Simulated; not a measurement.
# Li5HoAu2, PBE: a self-consistent calculation at fixed positions

Program: an electronic-structure code (development build), plane waves with its own PAW datasets. The cell is a crystal's, with a point defect. It was generated, and needn't be a real material.

## Input

Lengths are in Å, energies in eV and positions fractional. Keys for the starting density, mixing and convergence are left out.

```yaml
crystal:
  lattice:
    - [-3.20401, 0.027286, 3.23305]
    - [3.215305, -0.035962, 3.244345]
    - [-0.063248, 6.39127, -0.008676]
  atoms:
    - { symbol: Li, position: [0.001506, 0.507644, 0.262977], spin: 0.0 }
    - { symbol: Li, position: [0.469285, 0.933842, 0.758301], spin: 0.0 }
    - { symbol: Li, position: [0.970022, 0.461741, 0.750792], spin: 0.0 }
    - { symbol: Li, position: [0.531256, 0.970767, 0.243426], spin: 0.0 }
    - { symbol: Ho, position: [0.040696, 0.019489, 0.487688], spin: 4.0 }
    - { symbol: Li, position: [0.46315, 0.551837, 0.976795], spin: 0.0 }
    - { symbol: Au, position: [0.054162, 0.994413, 0.996692], spin: 0.0 }
    - { symbol: Au, position: [0.511361, 0.520034, 0.533126], spin: 0.0 }
kpoints:
  mp_grid: { grid: [4, 4, 3], shift: [0.0, 0.0, 0.0] }
magnetization:
  spin_polarized: true
scf:
  occupations: { method: tetrahedron }
hamiltonian:
  pseudopotentials: { kind: paw }
  xc: pbe
basis:
  ecutwfc: 420
```

## Result

- Free energy: -38643.2218 eV per cell, -4830.4027 eV per atom (its zero depends on the PAW datasets)
- Valence electrons: 74
- k-points at the start of the run: 26
- Spin: collinear
- Total spin moment of the cell: about 3.8 μB

Electrons near each atom are the smooth valence density's integral over a sphere (radii in Å: Li 1.40, Ho 1.40, Au 1.40). The spheres may overlap, only waves up to 11 Å⁻¹ are summed, and the values aren't ionic charges. The spin moments are the program's own, from other spheres that don't overlap.

| Atom | Electrons | Spin moment, μB |
|---|---|---|
| Li 1 | 2.84 | 0.02 |
| Li 2 | 3.19 | 0.01 |
| Li 3 | 2.96 | 0.01 |
| Li 4 | 2.84 | 0.01 |
| Ho 5 | 18.97 | 3.46 |
| Li 6 | 2.67 | 0.00 |
| Au 7 | 17.85 | 0.00 |
| Au 8 | 17.88 | 0.01 |

Long-wave Fourier components of the smooth valence density, as its integral over the cell times exp(-iG·r), in electrons:

| h k l | d, Å | Re | Im |
|---|---|---|---|
| 0 0 1 | 6.390 | -15.6 | 2.84 |
| 0 1 0 | 4.567 | 14.4 | 2.09 |
| 1 0 0 | 4.551 | 13.2 | -8.42 |
| 0 1 -1 | 3.744 | 10.9 | 5.44 |
| 1 0 1 | 3.729 | 9.33 | -6.25 |
| 0 1 1 | 3.688 | 9.81 | -2.75 |
| 1 0 -1 | 3.686 | 9.10 | 1.85 |
| 1 1 0 | 3.239 | 32.0 | -13.4 |
| 1 -1 0 | 3.209 | 32.0 | -3.60 |
| 0 0 2 | 3.195 | 31.6 | -1.42 |
| 1 1 -1 | 2.892 | -12.6 | 1.16 |
| 1 -1 1 | 2.891 | -12.3 | -0.39 |
| 1 1 1 | 2.886 | -8.39 | 5.69 |
| 1 -1 -1 | 2.845 | -11.7 | -3.63 |

This state isn't known to be the ground state. An open f shell has many self-consistent states, and a run often ends in a higher one.
